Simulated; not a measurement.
# As4Br5Pd4, PBE: a self-consistent calculation at fixed positions

Program: an electronic-structure code (development build), plane waves with its own PAW datasets. The cell is a known structure type with other elements put in, then strained and with its atoms displaced. It was generated, and needn't be a real material.

## Input

Lengths are in Å, energies in eV and positions fractional. Keys for the starting density, mixing and convergence are left out.

```yaml
crystal:
  lattice:
    - [-0.106719, 0.023288, 4.252786]
    - [5.779598, -5.75685, 1.947084]
    - [5.829218, 5.699751, -2.241462]
  atoms:
    - { symbol: As, position: [0.176913, 0.824544, 0.254906] }
    - { symbol: As, position: [0.074303, 0.650647, 0.7912] }
    - { symbol: As, position: [0.777846, 0.157728, 0.744878] }
    - { symbol: As, position: [0.811297, 0.352158, 0.178939] }
    - { symbol: Br, position: [0.413829, 0.912646, 0.699271] }
    - { symbol: Br, position: [0.330703, 0.30926, 0.937558] }
    - { symbol: Br, position: [0.638235, 0.013986, 0.285708] }
    - { symbol: Br, position: [0.706625, 0.709865, 0.043629] }
    - { symbol: Pd, position: [0.054998, 0.29115, 0.52974] }
    - { symbol: Pd, position: [0.51818, 0.46308, 0.313284] }
    - { symbol: Pd, position: [0.893924, 0.746011, 0.473025] }
    - { symbol: Pd, position: [0.676902, 0.508164, 0.722207] }
    - { symbol: Br, position: [0.984904, 0.096026, 0.993146] }
kpoints:
  mp_grid: { grid: [5, 3, 3], shift: [0.5, 0.5, 0.0] }
magnetization:
  spin_polarized: false
scf:
  occupations: { method: fermi_dirac }
  lower_state_search: "off"
hamiltonian:
  pseudopotentials: { kind: paw }
  xc: pbe
basis:
  ecutwfc: 420
```

## Result

- Free energy: -61224.4652 eV per cell, -4709.5742 eV per atom (its zero depends on the PAW datasets)
- Energy extrapolated to zero smearing: -61224.3397 eV per cell
- Valence electrons: 167
- k-points at the start of the run: 23
- Spin: not polarised

Electrons near each atom are the smooth valence density's integral over a sphere (radii in Å: As 1.40, Br 1.40, Pd 1.40). The spheres may overlap, only waves up to 11 Å⁻¹ are summed, and the values aren't ionic charges.

| Atom | Electrons |
|---|---|
| As 1 | 13.78 |
| As 2 | 14.00 |
| As 3 | 14.15 |
| As 4 | 14.63 |
| Br 5 | 5.99 |
| Br 6 | 6.15 |
| Br 7 | 6.09 |
| Br 8 | 6.05 |
| Pd 9 | 17.02 |
| Pd 10 | 17.58 |
| Pd 11 | 17.06 |
| Pd 12 | 17.28 |
| Br 13 | 6.48 |

Long-wave Fourier components of the smooth valence density, as its integral over the cell times exp(-iG·r), in electrons:

| h k l | d, Å | Re | Im |
|---|---|---|---|
| 0 1 0 | 8.197 | -27.9 | -2.08 |
| 0 0 1 | 8.120 | -19.4 | 3.07 |
| 0 1 1 | 5.799 | 10.5 | -6.68 |
| 0 1 -1 | 5.739 | 1.43 | -2.39 |
| 0 2 0 | 4.099 | -17.6 | 9.92 |
| 0 0 2 | 4.060 | -33.8 | 1.79 |
| 1 0 -1 | 4.056 | -2.32 | -11.8 |
| 1 0 0 | 3.998 | 20.7 | 26.4 |
| 1 1 -1 | 3.971 | 12.0 | 14.9 |
| 1 1 0 | 3.926 | 21.8 | -7.12 |
| 0 2 1 | 3.674 | 49.3 | -8.04 |
| 0 1 2 | 3.653 | -1.29 | -5.70 |
| 0 2 -1 | 3.644 | -29.4 | -11.3 |
| 0 1 -2 | 3.623 | 25.5 | -1.42 |

This state isn't known to be the ground state.
